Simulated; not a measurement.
# Si2RhOsHo, a composed functional: a self-consistent calculation at fixed positions

Program: an electronic-structure code (development build), plane waves with its own PAW datasets. The cell is a crystal's, with a point defect. It was generated, and needn't be a real material.

## Input

Lengths are in Å, energies in eV and positions fractional. Keys for the starting density, mixing and convergence are left out.

```yaml
crystal:
  lattice:
    - [0.146702, 4.234761, -0.00759]
    - [4.104111, 0.146702, 0.013011]
    - [2.110159, 2.199626, -4.890163]
  atoms:
    - { symbol: Si, position: [0.478765, 0.323886, 0.20102] }
    - { symbol: Si, position: [0.619675, 0.592953, 0.768326] }
    - { symbol: Rh, position: [0.728005, 0.329894, 0.461695] }
    - { symbol: Os, position: [0.248535, 0.716304, 0.502398] }
    - { symbol: Ho, position: [0.047296, 0.063647, 0.933036] }
kpoints:
  mp_grid: { grid: [5, 5, 4], shift: [0.0, 0.5, 0.0] }
magnetization:
  spin_polarized: false
scf:
  occupations: { method: fermi_dirac }
  lower_state_search: "off"
hamiltonian:
  pseudopotentials: { kind: paw }
  xc:
    exchange: { pbe: { weight: 1.0, kappa: 1.072, mu: 0.1906 } }
    correlation: lda
basis:
  ecutwfc: 420
```

## Result

- Free energy: -30525.4677 eV per cell, -6105.0935 eV per atom (its zero depends on the PAW datasets)
- Energy extrapolated to zero smearing: -30525.1211 eV per cell
- Valence electrons: 62
- k-points at the start of the run: 51
- Spin: not polarised

Electrons near each atom are the smooth valence density's integral over a sphere (radii in Å: Si 1.40, Rh 1.40, Os 1.40, Ho 1.40). The spheres may overlap, only waves up to 11 Å⁻¹ are summed, and the values aren't ionic charges.

| Atom | Electrons |
|---|---|
| Si 1 | 4.13 |
| Si 2 | 4.04 |
| Rh 3 | 16.67 |
| Os 4 | 15.04 |
| Ho 5 | 19.10 |

Long-wave Fourier components of the smooth valence density, as its integral over the cell times exp(-iG·r), in electrons:

| h k l | d, Å | Re | Im |
|---|---|---|---|
| 0 0 1 | 4.893 | -9.68 | 4.03 |
| 1 0 1 | 3.886 | 18.3 | 1.91 |
| 1 0 0 | 3.875 | 10.2 | -2.20 |
| 0 1 0 | 3.788 | 3.54 | -6.92 |
| 0 1 1 | 3.770 | 18.0 | 0.45 |
| 1 1 1 | 3.051 | -4.33 | -4.22 |
| 1 -1 0 | 2.843 | -2.20 | -4.10 |
| 1 1 0 | 2.591 | 26.0 | -9.46 |
| 1 0 2 | 2.587 | 5.59 | 6.14 |
| 1 1 2 | 2.587 | 29.1 | 4.33 |
| 1 0 -1 | 2.577 | 8.21 | -9.73 |
| 0 1 -1 | 2.560 | 16.9 | -9.25 |
| 0 1 2 | 2.544 | 9.61 | 3.43 |
| 1 -1 1 | 2.466 | 22.5 | 11.2 |

This state isn't known to be the ground state.
